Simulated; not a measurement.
# Ni3Hf, a composed functional: a self-consistent calculation at fixed positions

Program: an electronic-structure code (development build), plane waves with its own PAW datasets. The cell is a known structure type with other elements put in, at an estimated volume. It was generated, and needn't be a real material.

## Input

Lengths are in Å, energies in eV and positions fractional. Keys for the starting density, mixing and convergence are left out.

```yaml
crystal:
  lattice:
    - [3.708702, 0.0, 0.0]
    - [0.0, 3.708702, 0.0]
    - [0.0, 0.0, 3.708702]
  atoms:
    - { symbol: Ni, position: [0.0, 0.5, 0.5] }
    - { symbol: Ni, position: [0.5, 0.0, 0.5] }
    - { symbol: Ni, position: [0.5, 0.5, 0.0] }
    - { symbol: Hf, position: [0.0, 0.0, 0.0] }
kpoints:
  mp_grid: { grid: [5, 5, 5], shift: [0.5, 0.5, 0.5] }
magnetization:
  spin_polarized: false
scf:
  occupations: { method: fermi_dirac }
  lower_state_search: "off"
hamiltonian:
  pseudopotentials: { kind: paw }
  xc: { exchange: r2scan, correlation: pbe }
basis:
  ecutwfc: 500
```

## Result

- Free energy: -33266.6909 eV per cell, -8316.6727 eV per atom (its zero depends on the PAW datasets)
- Energy extrapolated to zero smearing: -33266.6719 eV per cell
- Valence electrons: 80
- k-points at the start of the run: 10
- Spin: not polarised

Electrons near each atom are the smooth valence density's integral over a sphere (radii in Å: Ni 1.38, Hf 1.40). The spheres may overlap, only waves up to 11 Å⁻¹ are summed, and the values aren't ionic charges.

| Atom | Electrons |
|---|---|
| Ni 1 | 17.95 |
| Ni 2 | 17.95 |
| Ni 3 | 17.95 |
| Hf 4 | 24.21 |

Long-wave Fourier components of the smooth valence density, as the integral over the cell of the density times exp(-iG·r), in electrons:

| h k l | d, Å | Re | Im |
|---|---|---|---|
| 0 0 1 | 3.709 | 4.72 | 0.00 |
| 0 1 0 | 3.709 | 4.72 | 0.00 |
| 1 0 0 | 3.709 | 4.72 | 0.00 |
| 0 1 1 | 2.622 | 3.07 | 0.00 |
| 0 1 -1 | 2.622 | 3.07 | 0.00 |
| 1 0 1 | 2.622 | 3.07 | 0.00 |
| 1 0 -1 | 2.622 | 3.07 | 0.00 |
| 1 1 0 | 2.622 | 3.07 | 0.00 |
| 1 -1 0 | 2.622 | 3.07 | 0.00 |
| 1 1 1 | 2.141 | 46.2 | 0.00 |
| 1 1 -1 | 2.141 | 46.2 | 0.00 |
| 1 -1 1 | 2.141 | 46.2 | 0.00 |
| 1 -1 -1 | 2.141 | 46.2 | 0.00 |
| 0 0 2 | 1.854 | 40.5 | 0.00 |

This state isn't known to be the ground state. Spin polarisation was switched off, and a magnetic state may lie much lower.
